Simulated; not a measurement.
# Ir2Ba2O6, a composed functional: a self-consistent calculation at fixed positions

Program: an electronic-structure code (development build), plane waves with its own PAW datasets. The cell is strained, with displaced atoms. It was generated, and needn't be a real material.

## Input

Lengths are in Å, energies in eV and positions fractional. Keys for the starting density, mixing and convergence are left out.

```yaml
crystal:
  lattice:
    - [8.290073, 0.006281, 0.037951]
    - [0.00314, 4.082141, 0.032373]
    - [0.018976, 0.032373, 4.125326]
  atoms:
    - { symbol: Ir, position: [0.976447, 0.950809, 0.870097] }
    - { symbol: Ir, position: [0.513961, 0.030392, 0.018637] }
    - { symbol: Ba, position: [0.252894, 0.477052, 0.513058] }
    - { symbol: Ba, position: [0.727319, 0.583042, 0.488522] }
    - { symbol: O, position: [0.240187, 0.053309, 0.927302] }
    - { symbol: O, position: [0.739281, 0.075578, 0.10683] }
    - { symbol: O, position: [0.025121, 0.515445, 0.059771] }
    - { symbol: O, position: [0.512791, 0.518278, 0.015207] }
    - { symbol: O, position: [0.034031, 0.016719, 0.465045] }
    - { symbol: O, position: [0.497793, 0.981164, 0.544318] }
kpoints:
  mp_grid: { grid: [2, 5, 5], shift: [0.5, 0.0, 0.0] }
magnetization:
  spin_polarized: false
scf:
  occupations: { method: fermi_dirac }
  lower_state_search: "off"
hamiltonian:
  pseudopotentials: { kind: paw }
  xc:
    exchange: { pbe: { weight: 1.0, kappa: 0.872, mu: 0.2228 } }
    correlation: pbesol
basis:
  ecutwfc: 420
```

## Result

- Free energy: -39257.6435 eV per cell, -3925.7644 eV per atom (its zero depends on the PAW datasets)
- Energy extrapolated to zero smearing: -39257.5296 eV per cell
- Valence electrons: 90
- k-points at the start of the run: 25
- Spin: not polarised

Electrons near each atom are the smooth valence density's integral over a sphere (radii in Å: Ir 1.40, Ba 1.40, O 0.95). The spheres may overlap, only waves up to 11 Å⁻¹ are summed, and the values aren't ionic charges.

| Atom | Electrons |
|---|---|
| Ir 1 | 16.31 |
| Ir 2 | 16.25 |
| Ba 3 | 7.47 |
| Ba 4 | 7.51 |
| O 5 | 5.57 |
| O 6 | 5.68 |
| O 7 | 5.55 |
| O 8 | 5.69 |
| O 9 | 5.75 |
| O 10 | 5.69 |

Long-wave Fourier components of the smooth valence density, as its integral over the cell times exp(-iG·r), in electrons:

| h k l | d, Å | Re | Im |
|---|---|---|---|
| 1 0 0 | 8.290 | -1.71 | 1.73 |
| 2 0 0 | 4.145 | 22.9 | -5.63 |
| 0 0 1 | 4.125 | 18.6 | 4.65 |
| 0 1 0 | 4.082 | 23.3 | 0.47 |
| 1 0 1 | 3.707 | 1.32 | 8.74 |
| 1 0 -1 | 3.679 | -7.44 | -3.95 |
| 1 1 0 | 3.664 | -2.68 | 6.37 |
| 1 -1 0 | 3.660 | 2.98 | -1.99 |
| 2 0 1 | 2.937 | 11.3 | 4.47 |
| 0 1 1 | 2.925 | 8.59 | 4.13 |
| 2 0 -1 | 2.910 | 18.1 | -4.97 |
| 2 1 0 | 2.910 | 14.4 | 5.36 |
| 2 -1 0 | 2.906 | 16.8 | -3.32 |
| 0 1 -1 | 2.879 | 14.1 | -10.1 |

This state isn't known to be the ground state.
